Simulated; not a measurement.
# ReMoSn6Sr2, a composed functional: a self-consistent calculation at fixed positions

Program: an electronic-structure code (development build), plane waves with its own PAW datasets. The cell is disordered. It was generated, and needn't be a real material.

## Input

Lengths are in Å, energies in eV and positions fractional. Keys for the starting density, mixing and convergence are left out.

```yaml
crystal:
  lattice:
    - [6.548722, 0.622862, 0.409946]
    - [0.421945, 7.639185, -1.031867]
    - [0.915812, 0.375769, 4.847414]
  atoms:
    - { symbol: Re, position: [0.316494, 0.615166, 0.248242] }
    - { symbol: Mo, position: [0.036185, 0.358812, 0.4064] }
    - { symbol: Sn, position: [0.398564, 0.189629, 0.031522] }
    - { symbol: Sn, position: [0.954459, 0.874757, 0.360274] }
    - { symbol: Sn, position: [0.607065, 0.855566, 0.166039] }
    - { symbol: Sn, position: [0.919958, 0.656636, 0.781215] }
    - { symbol: Sn, position: [0.300971, 0.460266, 0.742228] }
    - { symbol: Sn, position: [0.556454, 0.163081, 0.475872] }
    - { symbol: Sr, position: [0.337141, 0.851553, 0.755832] }
    - { symbol: Sr, position: [0.877153, 0.128027, 0.898166] }
kpoints:
  mp_grid: { grid: [3, 3, 4], shift: [0.0, 0.0, 0.5] }
magnetization:
  spin_polarized: false
scf:
  occupations: { method: gaussian, width: 0.0149 }
  lower_state_search: "off"
hamiltonian:
  pseudopotentials: { kind: paw }
  xc: { exchange: r2scan, correlation: pbesol }
basis:
  ecutwfc: 500
```

## Result

- Free energy: -59268.7105 eV per cell, -5926.8711 eV per atom (its zero depends on the PAW datasets)
- Energy extrapolated to zero smearing: -59268.7104 eV per cell
- Valence electrons: 133
- k-points at the start of the run: 18
- Spin: not polarised

Electrons near each atom are the smooth valence density's integral over a sphere (radii in Å: Re 1.40, Mo 1.40, Sn 1.40, Sr 1.40). The spheres may overlap, only waves up to 11 Å⁻¹ are summed, and the values aren't ionic charges.

| Atom | Electrons |
|---|---|
| Re 1 | 13.55 |
| Mo 2 | 12.47 |
| Sn 3 | 12.65 |
| Sn 4 | 12.47 |
| Sn 5 | 12.65 |
| Sn 6 | 12.46 |
| Sn 7 | 12.57 |
| Sn 8 | 12.60 |
| Sr 9 | 8.31 |
| Sr 10 | 8.25 |

Long-wave Fourier components of the smooth valence density, as its integral over the cell times exp(-iG·r), in electrons:

| h k l | d, Å | Re | Im |
|---|---|---|---|
| 0 1 0 | 7.617 | 1.61 | 3.77 |
| 1 0 0 | 6.300 | -4.15 | -13.6 |
| 1 1 0 | 5.276 | -14.5 | 32.3 |
| 0 0 1 | 4.771 | -3.08 | -6.70 |
| 1 -1 0 | 4.520 | -6.20 | 13.5 |
| 1 0 1 | 4.396 | -8.49 | 4.98 |
| 0 1 -1 | 4.206 | 1.32 | 13.8 |
| 0 1 1 | 3.898 | 8.97 | -6.43 |
| 1 1 1 | 3.860 | -5.08 | -6.85 |
| 0 2 0 | 3.809 | -11.8 | -1.67 |
| 1 -1 1 | 3.757 | 22.0 | -2.02 |
| 1 2 0 | 3.511 | 4.66 | 3.94 |
| 1 0 -1 | 3.400 | -13.5 | -7.16 |
| 1 1 -1 | 3.286 | -3.87 | -4.76 |

This state isn't known to be the ground state.
